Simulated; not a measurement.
# S4C4N4Ag4, PBE: a self-consistent calculation at fixed positions

Program: an electronic-structure code (development build), plane waves with its own PAW datasets. The cell matches entry 2300528 of the Crystallography Open Database, at 1.027 times its volume per atom.

## Input

Lengths are in Å, energies in eV and positions fractional. Keys for the starting density, mixing and convergence are left out.

```yaml
crystal:
  lattice:
    - [4.119607, 0.0, 0.0]
    - [0.0, 7.106146, 0.0]
    - [0.0, 0.0, 11.319587]
  atoms:
    - { symbol: S, position: [0.0, 0.525, 0.239] }
    - { symbol: S, position: [0.5, 0.975, 0.739] }
    - { symbol: S, position: [0.0, 0.475, 0.761] }
    - { symbol: S, position: [0.5, 0.025, 0.261] }
    - { symbol: C, position: [0.0, 0.656, 0.106] }
    - { symbol: C, position: [0.5, 0.844, 0.606] }
    - { symbol: C, position: [0.0, 0.344, 0.894] }
    - { symbol: C, position: [0.5, 0.156, 0.394] }
    - { symbol: "N", position: [0.0, 0.758, 0.029] }
    - { symbol: "N", position: [0.5, 0.742, 0.529] }
    - { symbol: "N", position: [0.0, 0.242, 0.971] }
    - { symbol: "N", position: [0.5, 0.258, 0.471] }
    - { symbol: Ag, position: [0.0, 0.1718, 0.1434] }
    - { symbol: Ag, position: [0.5, 0.3282, 0.6434] }
    - { symbol: Ag, position: [0.0, 0.8282, 0.8566] }
    - { symbol: Ag, position: [0.5, 0.6718, 0.3566] }
kpoints:
  mp_grid: { grid: [5, 3, 2], shift: [0.5, 0.0, 0.0] }
magnetization:
  spin_polarized: false
scf:
  occupations: { method: fermi_dirac }
  lower_state_search: "off"
hamiltonian:
  pseudopotentials: { kind: paw }
  xc: pbe
basis:
  ecutwfc: 420
```

## Result

- Free energy: -36504.7936 eV per cell, -2281.5496 eV per atom (its zero depends on the PAW datasets)
- Energy extrapolated to zero smearing: -36504.7936 eV per cell
- Valence electrons: 136
- k-points at the start of the run: 12
- Spin: not polarised

Electrons near each atom are the smooth valence density's integral over a sphere (radii in Å: S 1.32, C 1.06, N 1.02, Ag 1.40). The spheres may overlap, only waves up to 11 Å⁻¹ are summed, and the values aren't ionic charges.

| Atom | Electrons |
|---|---|
| S 1 | 5.46 |
| S 2 | 5.46 |
| S 3 | 5.46 |
| S 4 | 5.46 |
| C 5 | 4.83 |
| C 6 | 4.83 |
| C 7 | 4.83 |
| C 8 | 4.83 |
| N 9 | 5.46 |
| N 10 | 5.46 |
| N 11 | 5.46 |
| N 12 | 5.46 |
| Ag 13 | 18.09 |
| Ag 14 | 18.09 |
| Ag 15 | 18.09 |
| Ag 16 | 18.09 |

Long-wave Fourier components of the smooth valence density, as its integral over the cell times exp(-iG·r), in electrons:

| h k l | d, Å | Re | Im |
|---|---|---|---|
| 0 1 1 | 6.019 | 13.5 | 0.00 |
| 0 1 -1 | 6.019 | 13.5 | 0.00 |
| 0 0 2 | 5.660 | -14.2 | 0.00 |
| 0 1 2 | 4.427 | -37.5 | 0.00 |
| 0 1 -2 | 4.427 | 37.5 | 0.00 |
| 1 0 1 | 3.871 | 61.7 | 0.00 |
| 1 0 -1 | 3.871 | 61.7 | 0.00 |
| 1 1 0 | 3.564 | 8.76 | 0.00 |
| 1 -1 0 | 3.564 | 8.76 | 0.00 |
| 0 2 0 | 3.553 | -37.7 | 0.00 |
| 1 1 1 | 3.400 | -28.1 | 0.00 |
| 1 1 -1 | 3.400 | 28.1 | 0.00 |
| 1 -1 1 | 3.400 | 28.1 | 0.00 |
| 1 -1 -1 | 3.400 | -28.1 | 0.00 |

This state isn't known to be the ground state.
